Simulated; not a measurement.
# FTl2Ir6, r2SCAN: a self-consistent calculation at fixed positions

Program: an electronic-structure code (development build), plane waves with its own PAW datasets. The cell is a known structure type with other elements put in, at an estimated volume. It was generated, and needn't be a real material.

## Input

Lengths are in Å, energies in eV and positions fractional. Keys for the starting density, mixing and convergence are left out.

```yaml
crystal:
  lattice:
    - [0.0, 4.360887, 4.360887]
    - [4.360887, 0.0, 4.360887]
    - [4.360887, 4.360887, 0.0]
  atoms:
    - { symbol: F, position: [0.0, 0.0, 0.0] }
    - { symbol: Tl, position: [0.25, 0.25, 0.25] }
    - { symbol: Tl, position: [0.75, 0.75, 0.75] }
    - { symbol: Ir, position: [0.755, 0.245, 0.245] }
    - { symbol: Ir, position: [0.245, 0.755, 0.245] }
    - { symbol: Ir, position: [0.245, 0.755, 0.755] }
    - { symbol: Ir, position: [0.755, 0.245, 0.755] }
    - { symbol: Ir, position: [0.245, 0.245, 0.755] }
    - { symbol: Ir, position: [0.755, 0.755, 0.245] }
kpoints:
  mp_grid: { grid: [4, 4, 4], shift: [0.0, 0.0, 0.0] }
magnetization:
  spin_polarized: false
scf:
  occupations: { method: fermi_dirac }
  lower_state_search: "off"
hamiltonian:
  pseudopotentials: { kind: paw }
  xc: r2scan
total_charge: -1
basis:
  ecutwfc: 500
```

## Result

- Free energy: -95388.2679 eV per cell, -10598.6964 eV per atom (its zero depends on the PAW datasets)
- Energy extrapolated to zero smearing: -95388.0619 eV per cell
- Valence electrons: 136
- k-points at the start of the run: 8
- Spin: not polarised

Electrons near each atom are the smooth valence density's integral over a sphere (radii in Å: F 0.96, Tl 1.40, Ir 1.40). The spheres may overlap, only waves up to 11 Å⁻¹ are summed, and the values aren't ionic charges.

| Atom | Electrons |
|---|---|
| F 1 | 6.89 |
| Tl 2 | 11.28 |
| Tl 3 | 11.28 |
| Ir 4 | 15.75 |
| Ir 5 | 15.75 |
| Ir 6 | 15.75 |
| Ir 7 | 15.75 |
| Ir 8 | 15.75 |
| Ir 9 | 15.75 |

Long-wave Fourier components of the smooth valence density, as its integral over the cell times exp(-iG·r), in electrons:

| h k l | d, Å | Re | Im |
|---|---|---|---|
| 0 0 1 | 5.035 | 8.74 | 0.00 |
| 0 1 0 | 5.035 | 8.74 | 0.00 |
| 1 0 0 | 5.035 | 8.74 | 0.00 |
| 1 1 1 | 5.035 | 8.74 | 0.00 |
| 0 1 1 | 4.361 | 13.4 | 0.00 |
| 1 0 1 | 4.361 | 13.4 | 0.00 |
| 1 1 0 | 4.361 | 13.4 | 0.00 |
| 0 1 -1 | 3.084 | -0.99 | 0.00 |
| 1 0 -1 | 3.084 | -0.99 | 0.00 |
| 1 1 2 | 3.084 | -0.99 | 0.00 |
| 1 2 1 | 3.084 | -0.99 | 0.00 |
| 1 -1 0 | 3.084 | -0.99 | 0.00 |
| 2 1 1 | 3.084 | -0.99 | 0.00 |
| 0 1 2 | 2.630 | 4.25 | 0.00 |

This state isn't known to be the ground state.
